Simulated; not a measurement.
# Sc4Bi4Mg2, HSE06: a self-consistent calculation at fixed positions

Program: an electronic-structure code (development build), plane waves with its own PAW datasets. The cell is a known structure type with other elements put in, at an estimated volume. It was generated, and needn't be a real material.

## Input

Lengths are in Å, energies in eV and positions fractional. Keys for the starting density, mixing and convergence are left out.

```yaml
crystal:
  lattice:
    - [7.757881, 0.0, 0.0]
    - [0.0, 7.757881, 0.0]
    - [0.0, 0.0, 4.245011]
  atoms:
    - { symbol: Sc, position: [0.17314, 0.67314, 0.5] }
    - { symbol: Sc, position: [0.32686, 0.17314, 0.5] }
    - { symbol: Sc, position: [0.82686, 0.32686, 0.5] }
    - { symbol: Sc, position: [0.67314, 0.82686, 0.5] }
    - { symbol: Bi, position: [0.37478, 0.87478, 0.0] }
    - { symbol: Bi, position: [0.12522, 0.37478, 0.0] }
    - { symbol: Bi, position: [0.62522, 0.12522, 0.0] }
    - { symbol: Bi, position: [0.87478, 0.62522, 0.0] }
    - { symbol: Mg, position: [0.0, 0.0, 0.0] }
    - { symbol: Mg, position: [0.5, 0.5, 0.0] }
kpoints:
  mp_grid: { grid: [1, 1, 3], shift: [0, 0, 0] }
magnetization:
  spin_polarized: false
scf:
  occupations: { method: fermi_dirac }
hamiltonian:
  pseudopotentials: { kind: paw }
  xc: hse06
basis:
  ecutwfc: 420
```

## Result

The hybrid ran on the mesh above. Its free energy and density were then corrected to a 3×3×4 mesh, by adding the change that a PBE run showed between the two meshes.

- Free energy: -61995.8476 eV per cell, -6199.5848 eV per atom (its zero depends on the PAW datasets)
- Valence electrons: 124
- k-points at the start of the run: 2
- Spin: not polarised

Electrons near each atom are the smooth valence density's integral over a sphere (radii in Å: Sc 1.40, Bi 1.40, Mg 1.40). The spheres may overlap, only waves up to 11 Å⁻¹ are summed, and the values aren't ionic charges.

| Atom | Electrons |
|---|---|
| Sc 1 | 9.33 |
| Sc 2 | 9.33 |
| Sc 3 | 9.33 |
| Sc 4 | 9.33 |
| Bi 5 | 13.11 |
| Bi 6 | 13.11 |
| Bi 7 | 13.11 |
| Bi 8 | 13.11 |
| Mg 9 | 8.82 |
| Mg 10 | 8.82 |

Long-wave Fourier components of the smooth valence density, as its integral over the cell times exp(-iG·r), in electrons:

| h k l | d, Å | Re | Im |
|---|---|---|---|
| 1 1 0 | 5.486 | -14.4 | 0.00 |
| 1 -1 0 | 5.486 | -14.4 | 0.00 |
| 0 0 1 | 4.245 | 27.1 | 0.00 |
| 0 2 0 | 3.879 | -1.67 | 0.00 |
| 2 0 0 | 3.879 | -1.67 | 0.00 |
| 1 2 0 | 3.469 | 5.56 | 0.00 |
| 1 -2 0 | 3.469 | -5.56 | 0.00 |
| 2 1 0 | 3.469 | -5.56 | 0.00 |
| 2 -1 0 | 3.469 | 5.56 | 0.00 |
| 1 1 1 | 3.357 | 2.87 | 0.00 |
| 1 1 -1 | 3.357 | 2.87 | 0.00 |
| 1 -1 1 | 3.357 | 2.87 | 0.00 |
| 1 -1 -1 | 3.357 | 2.87 | 0.00 |
| 0 2 1 | 2.864 | 27.1 | 0.00 |

This state isn't known to be the ground state.
